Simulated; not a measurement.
# PdY, PBE with spin-orbit coupling: a self-consistent calculation at fixed positions

Program: an electronic-structure code (development build), plane waves with its own PAW datasets. The cell is a known structure type with other elements put in, at an estimated volume. It was generated, and needn't be a real material.

## Input

Lengths are in Å, energies in eV and positions fractional. Keys for the starting density, mixing and convergence are left out.

```yaml
crystal:
  lattice:
    - [0.0, 2.67025, 2.67025]
    - [2.67025, 0.0, 2.67025]
    - [2.67025, 2.67025, 0.0]
  atoms:
    - { symbol: Pd, position: [0.0, 0.0, 0.0] }
    - { symbol: "Y", position: [0.5, 0.5, 0.5] }
kpoints:
  mp_grid: { grid: [6, 6, 6], shift: [0.0, 0.0, 0.0] }
magnetization:
  noncollinear: true
  spin_orbit: true
scf:
  occupations: { method: fermi_dirac }
hamiltonian:
  pseudopotentials: { kind: paw_fr }
  xc: pbe
basis:
  ecutwfc: 420
```

## Result

- Free energy: -10824.9883 eV per cell, -5412.4942 eV per atom (its zero depends on the PAW datasets)
- Energy extrapolated to zero smearing: -10824.9676 eV per cell
- Valence electrons: 29
- k-points at the start of the run: 16
- Spin: spinor wavefunctions, with every site's spin moment under 0.01 μB

Electrons near each atom are the smooth valence density's integral over a sphere (radii in Å: Pd 1.40, Y 1.40). The spheres may overlap, only waves up to 11 Å⁻¹ are summed, and the values aren't ionic charges.

| Atom | Electrons |
|---|---|
| Pd 1 | 17.65 |
| Y 2 | 9.25 |

Long-wave Fourier components of the smooth valence density, as the integral over the cell of the density times exp(-iG·r), in electrons:

| h k l | d, Å | Re | Im |
|---|---|---|---|
| 0 0 1 | 3.083 | 6.47 | 0.00 |
| 0 1 0 | 3.083 | 6.47 | 0.00 |
| 1 0 0 | 3.083 | 6.47 | 0.00 |
| 1 1 1 | 3.083 | 6.47 | 0.00 |
| 0 1 1 | 2.670 | 15.1 | 0.00 |
| 1 0 1 | 2.670 | 15.1 | 0.00 |
| 1 1 0 | 2.670 | 15.1 | 0.00 |
| 0 1 -1 | 1.888 | 9.23 | 0.00 |
| 1 0 -1 | 1.888 | 9.23 | 0.00 |
| 1 1 2 | 1.888 | 9.23 | 0.00 |
| 1 2 1 | 1.888 | 9.23 | 0.00 |
| 1 -1 0 | 1.888 | 9.23 | 0.00 |
| 2 1 1 | 1.888 | 9.23 | 0.00 |
| 0 1 2 | 1.610 | 3.32 | 0.00 |

This state isn't known to be the ground state.
